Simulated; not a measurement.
# Pd6Nd2, PBE +U: a self-consistent calculation at fixed positions

Program: an electronic-structure code (development build), plane waves with its own PAW datasets. The cell is strained, with displaced atoms. It was generated, and needn't be a real material.

## Input

Lengths are in Å, energies in eV and positions fractional. Keys for the starting density, mixing and convergence are left out.

```yaml
crystal:
  lattice:
    - [4.00573, 0.019005, -4.025983]
    - [0.008191, 4.006864, -0.010814]
    - [4.034165, -0.002624, 4.054417]
  atoms:
    - { symbol: Pd, position: [0.240177, 0.475121, 0.742171] }
    - { symbol: Pd, position: [0.738936, 0.519146, 0.212649] }
    - { symbol: Pd, position: [0.003302, 0.992761, 0.507521] }
    - { symbol: Pd, position: [0.508979, 0.03533, 0.991397] }
    - { symbol: Pd, position: [0.250936, 0.50003, 0.258975] }
    - { symbol: Pd, position: [0.745134, 0.527865, 0.743187] }
    - { symbol: Nd, position: [0.995481, 0.00951, 0.992937] }
    - { symbol: Nd, position: [0.519811, 0.037424, 0.48168] }
kpoints:
  mp_grid: { grid: [3, 5, 3], shift: [0.5, 0.0, 0.5] }
magnetization:
  spin_polarized: true
scf:
  occupations: { method: fermi_dirac }
hamiltonian:
  pseudopotentials: { kind: paw }
  xc: pbe
  hubbard:
    projectors: all-electron-ortho-atomic
    sites: [{ species: Nd, l: f, u_eff: 6.2 }]
basis:
  ecutwfc: 420
```

## Result

- Free energy: -56502.1184 eV per cell, -7062.7648 eV per atom (its zero depends on the PAW datasets)
- Energy extrapolated to zero smearing: -56502.0495 eV per cell
- Valence electrons: 136
- k-points at the start of the run: 23
- Spin: collinear
- Total spin moment of the cell: about 6.3 μB

Electrons near each atom are the smooth valence density's integral over a sphere (radii in Å: Pd 1.40, Nd 1.40). The spheres may overlap, only waves up to 11 Å⁻¹ are summed, and the values aren't ionic charges. The spin moments are the program's own, from other spheres that don't overlap.

| Atom | Electrons | Spin moment, μB |
|---|---|---|
| Pd 1 | 17.49 | 0.00 |
| Pd 2 | 17.55 | 0.00 |
| Pd 3 | 17.50 | 0.00 |
| Pd 4 | 17.54 | 0.00 |
| Pd 5 | 17.48 | 0.00 |
| Pd 6 | 17.54 | 0.00 |
| Nd 7 | 11.85 | 2.98 |
| Nd 8 | 11.84 | 2.97 |

Long-wave Fourier components of the smooth valence density, as its integral over the cell times exp(-iG·r), in electrons:

| h k l | d, Å | Re | Im |
|---|---|---|---|
| 0 0 1 | 5.719 | 1.39 | 1.26 |
| 1 0 0 | 5.679 | -0.59 | 2.22 |
| 1 0 -1 | 4.040 | -10.4 | 1.58 |
| 1 0 1 | 4.020 | -11.0 | 7.14 |
| 0 1 0 | 4.007 | -10.5 | -3.10 |
| 1 1 0 | 3.284 | -4.14 | 5.94 |
| 0 1 -1 | 3.283 | -2.29 | -2.38 |
| 0 1 1 | 3.280 | 0.07 | -1.02 |
| 1 -1 0 | 3.264 | 6.31 | -2.58 |
| 0 0 2 | 2.860 | -9.11 | -3.77 |
| 1 1 -1 | 2.853 | -10.6 | -0.15 |
| 1 1 1 | 2.844 | -9.55 | -5.47 |
| 2 0 0 | 2.840 | -10.2 | -6.31 |
| 1 -1 -1 | 2.837 | -10.1 | -5.26 |

This state isn't known to be the ground state. An open f shell has many self-consistent states, and a run often ends in a higher one.
